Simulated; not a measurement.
# Na2Sc2Se4S, r2SCAN: a self-consistent calculation at fixed positions

Program: an electronic-structure code (development build), plane waves with its own PAW datasets. The cell is a crystal's, with a point defect. It was generated, and needn't be a real material.

## Input

Lengths are in Å, energies in eV and positions fractional. Keys for the starting density, mixing and convergence are left out.

```yaml
crystal:
  lattice:
    - [6.215971, 3.524271, -0.031481]
    - [-2.14753, 3.65511, -0.089654]
    - [0.089, -2.567687, 7.338323]
  atoms:
    - { symbol: Na, position: [0.999703, 0.028688, 0.991427] }
    - { symbol: Na, position: [0.528113, 0.502374, 0.997919] }
    - { symbol: Sc, position: [0.249403, 0.761681, 0.496794] }
    - { symbol: Sc, position: [0.73178, 0.250922, 0.484579] }
    - { symbol: Se, position: [0.141937, 0.359693, 0.720993] }
    - { symbol: Se, position: [0.613594, 0.846289, 0.732921] }
    - { symbol: Se, position: [0.370361, 0.140364, 0.285632] }
    - { symbol: Se, position: [0.866274, 0.637665, 0.277632] }
    - { symbol: S, position: [0.200164, 0.527208, 0.173419] }
kpoints:
  mp_grid: { grid: [3, 5, 3], shift: [0.5, 0.0, 0.5] }
magnetization:
  spin_polarized: false
scf:
  occupations: { method: cold, width: 0.2165 }
  lower_state_search: "off"
hamiltonian:
  pseudopotentials: { kind: paw }
  xc: r2scan
basis:
  ecutwfc: 500
```

## Result

- Free energy: -30087.3863 eV per cell, -3343.0429 eV per atom (its zero depends on the PAW datasets)
- Energy extrapolated to zero smearing: -30087.3869 eV per cell
- Valence electrons: 110
- k-points at the start of the run: 23
- Spin: not polarised

Electrons near each atom are the smooth valence density's integral over a sphere (radii in Å: Na 1.40, Sc 1.40, Se 1.40, S 1.32). The spheres may overlap, only waves up to 11 Å⁻¹ are summed, and the values aren't ionic charges.

| Atom | Electrons |
|---|---|
| Na 1 | 8.32 |
| Na 2 | 8.21 |
| Sc 3 | 9.43 |
| Sc 4 | 9.18 |
| Se 5 | 15.02 |
| Se 6 | 15.02 |
| Se 7 | 15.14 |
| Se 8 | 15.07 |
| S 9 | 5.46 |

Long-wave Fourier components of the smooth valence density, as its integral over the cell times exp(-iG·r), in electrons:

| h k l | d, Å | Re | Im |
|---|---|---|---|
| 0 0 1 | 7.283 | -10.4 | -4.73 |
| 1 0 0 | 7.040 | -1.47 | -5.09 |
| 1 0 -1 | 5.557 | 3.04 | 3.56 |
| 1 0 1 | 4.679 | 0.61 | -1.44 |
| 0 1 -1 | 4.115 | -1.40 | -3.07 |
| 0 1 0 | 4.021 | -4.49 | 0.01 |
| 0 0 2 | 3.642 | -19.5 | 2.30 |
| 1 -1 0 | 3.599 | 5.25 | 1.84 |
| 1 1 -1 | 3.594 | 0.71 | -1.41 |
| 2 0 0 | 3.520 | -5.76 | -5.81 |
| 1 -1 1 | 3.513 | -18.5 | 7.50 |
| 1 0 -2 | 3.486 | 4.97 | 5.19 |
| 2 0 -1 | 3.405 | -17.7 | -7.62 |
| 1 1 0 | 3.393 | -19.8 | -0.98 |

This state isn't known to be the ground state.
